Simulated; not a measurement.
# K2Sc2S4, PBE: a self-consistent calculation at fixed positions

Program: an electronic-structure code (development build), plane waves with its own PAW datasets. The cell is a slab in vacuum. It was generated, and needn't be a real material.

## Input

Lengths are in Å, energies in eV and positions fractional. Keys for the starting density, mixing and convergence are left out.

```yaml
crystal:
  lattice:
    - [3.904605, 0.0, 0.0]
    - [-0.090705, -7.740914, 0.0]
    - [0.0, 0.0, 13.871849]
  atoms:
    - { symbol: K, position: [0.55896, 0.887057, 0.184418] }
    - { symbol: K, position: [0.115142, 0.758518, 0.420398] }
    - { symbol: Sc, position: [0.134614, 0.377939, 0.172775] }
    - { symbol: Sc, position: [0.561537, 0.254878, 0.406217] }
    - { symbol: S, position: [0.147412, 0.668819, 0.05147] }
    - { symbol: S, position: [0.551423, 0.543562, 0.279547] }
    - { symbol: S, position: [0.598487, 0.278732, 0.080567] }
    - { symbol: S, position: [0.095415, 0.145036, 0.3087] }
kpoints:
  mp_grid: { grid: [5, 3, 1], shift: [0.0, 0.5, 0.0] }
magnetization:
  spin_polarized: false
scf:
  occupations: { method: fermi_dirac }
  lower_state_search: "off"
hamiltonian:
  pseudopotentials: { kind: paw }
  xc: pbe
basis:
  ecutwfc: 420
```

## Result

- Free energy: -10962.0182 eV per cell, -1370.2523 eV per atom (its zero depends on the PAW datasets)
- Energy extrapolated to zero smearing: -10961.8820 eV per cell
- Valence electrons: 64
- k-points at the start of the run: 8
- Spin: not polarised

Electrons near each atom are the smooth valence density's integral over a sphere (radii in Å: K 1.40, Sc 1.40, S 1.32). The spheres may overlap, only waves up to 11 Å⁻¹ are summed, and the values aren't ionic charges.

| Atom | Electrons |
|---|---|
| K 1 | 7.87 |
| K 2 | 7.82 |
| Sc 3 | 9.61 |
| Sc 4 | 9.40 |
| S 5 | 4.98 |
| S 6 | 5.28 |
| S 7 | 5.28 |
| S 8 | 5.39 |

Long-wave Fourier components of the smooth valence density, as its integral over the cell times exp(-iG·r), in electrons:

| h k l | d, Å | Re | Im |
|---|---|---|---|
| 0 0 1 | 13.872 | -0.20 | -43.1 |
| 0 1 0 | 7.741 | -6.51 | -6.96 |
| 0 0 2 | 6.936 | -4.77 | -0.29 |
| 0 1 1 | 6.760 | -10.7 | 5.16 |
| 0 1 -1 | 6.760 | 1.86 | -2.77 |
| 0 1 2 | 5.166 | 0.92 | 6.64 |
| 0 1 -2 | 5.166 | -1.09 | -0.55 |
| 0 0 3 | 4.624 | -4.36 | -13.9 |
| 0 1 3 | 3.970 | -2.58 | -0.06 |
| 0 1 -3 | 3.970 | 2.57 | -1.95 |
| 1 0 0 | 3.904 | -4.38 | -6.49 |
| 0 2 0 | 3.870 | -15.5 | 7.10 |
| 1 0 1 | 3.758 | -3.29 | 3.06 |
| 1 0 -1 | 3.758 | 4.63 | -4.69 |

This state isn't known to be the ground state.
